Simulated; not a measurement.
# Y3Sb4Li4, a composed functional: a self-consistent calculation at fixed positions

Program: an electronic-structure code (development build), plane waves with its own PAW datasets. The cell is a known structure type with other elements put in, then strained and with its atoms displaced. It was generated, and needn't be a real material.

## Input

Lengths are in Å, energies in eV and positions fractional. Keys for the starting density, mixing and convergence are left out.

```yaml
crystal:
  lattice:
    - [-0.001745, 4.864321, -0.031255]
    - [0.054294, -0.048035, 7.392742]
    - [7.747153, 2.453347, -3.654664]
  atoms:
    - { symbol: "Y", position: [0.51323, 0.997925, 0.005067] }
    - { symbol: Sb, position: [0.020996, 0.301828, 0.984081] }
    - { symbol: Sb, position: [0.996474, 0.676049, 0.983531] }
    - { symbol: Sb, position: [0.275174, 0.237429, 0.444853] }
    - { symbol: Sb, position: [0.744626, 0.783473, 0.585409] }
    - { symbol: "Y", position: [0.362276, 0.611045, 0.250086] }
    - { symbol: "Y", position: [0.671196, 0.37956, 0.699148] }
    - { symbol: Li, position: [0.800877, 0.394559, 0.370202] }
    - { symbol: Li, position: [0.21977, 0.007026, 0.639477] }
    - { symbol: Li, position: [0.809583, 0.985742, 0.358009] }
    - { symbol: Li, position: [0.215446, 0.607185, 0.626324] }
kpoints:
  mp_grid: { grid: [4, 3, 3], shift: [0.0, 0.0, 0.5] }
magnetization:
  spin_polarized: false
scf:
  occupations: { method: fermi_dirac, width: 0.021 }
  lower_state_search: "off"
hamiltonian:
  pseudopotentials: { kind: paw }
  xc: { exchange: r2scan, correlation: pbe }
basis:
  ecutwfc: 500
```

## Result

- Free energy: -38401.6571 eV per cell, -3491.0597 eV per atom (its zero depends on the PAW datasets)
- Energy extrapolated to zero smearing: -38401.6535 eV per cell
- Valence electrons: 105
- k-points at the start of the run: 19
- Spin: not polarised

Electrons near each atom are the smooth valence density's integral over a sphere (radii in Å: Y 1.40, Sb 1.40, Li 1.40). The spheres may overlap, only waves up to 11 Å⁻¹ are summed, and the values aren't ionic charges.

| Atom | Electrons |
|---|---|
| Y 1 | 8.65 |
| Sb 2 | 13.15 |
| Sb 3 | 13.16 |
| Sb 4 | 13.24 |
| Sb 5 | 13.19 |
| Y 6 | 8.66 |
| Y 7 | 8.75 |
| Li 8 | 2.76 |
| Li 9 | 2.66 |
| Li 10 | 2.58 |
| Li 11 | 2.88 |

Long-wave Fourier components of the smooth valence density, as its integral over the cell times exp(-iG·r), in electrons:

| h k l | d, Å | Re | Im |
|---|---|---|---|
| 0 0 1 | 7.774 | 1.97 | 4.31 |
| 0 1 0 | 6.714 | -9.74 | -1.13 |
| 0 1 -1 | 6.638 | -1.32 | 2.13 |
| 1 0 0 | 4.643 | 7.70 | 0.20 |
| 1 0 1 | 4.641 | 2.04 | 2.33 |
| 0 1 1 | 4.273 | -5.05 | 2.42 |
| 0 1 -2 | 4.215 | -7.19 | -3.92 |
| 1 -1 1 | 4.088 | -18.7 | 3.16 |
| 1 1 0 | 4.039 | -22.8 | 1.97 |
| 0 0 2 | 3.887 | 28.2 | -2.74 |
| 0 2 -1 | 3.696 | 17.7 | -2.26 |
| 1 -1 0 | 3.631 | 4.08 | 1.63 |
| 1 -1 2 | 3.605 | 0.04 | -2.63 |
| 1 1 1 | 3.595 | 2.14 | -4.29 |

This state isn't known to be the ground state.
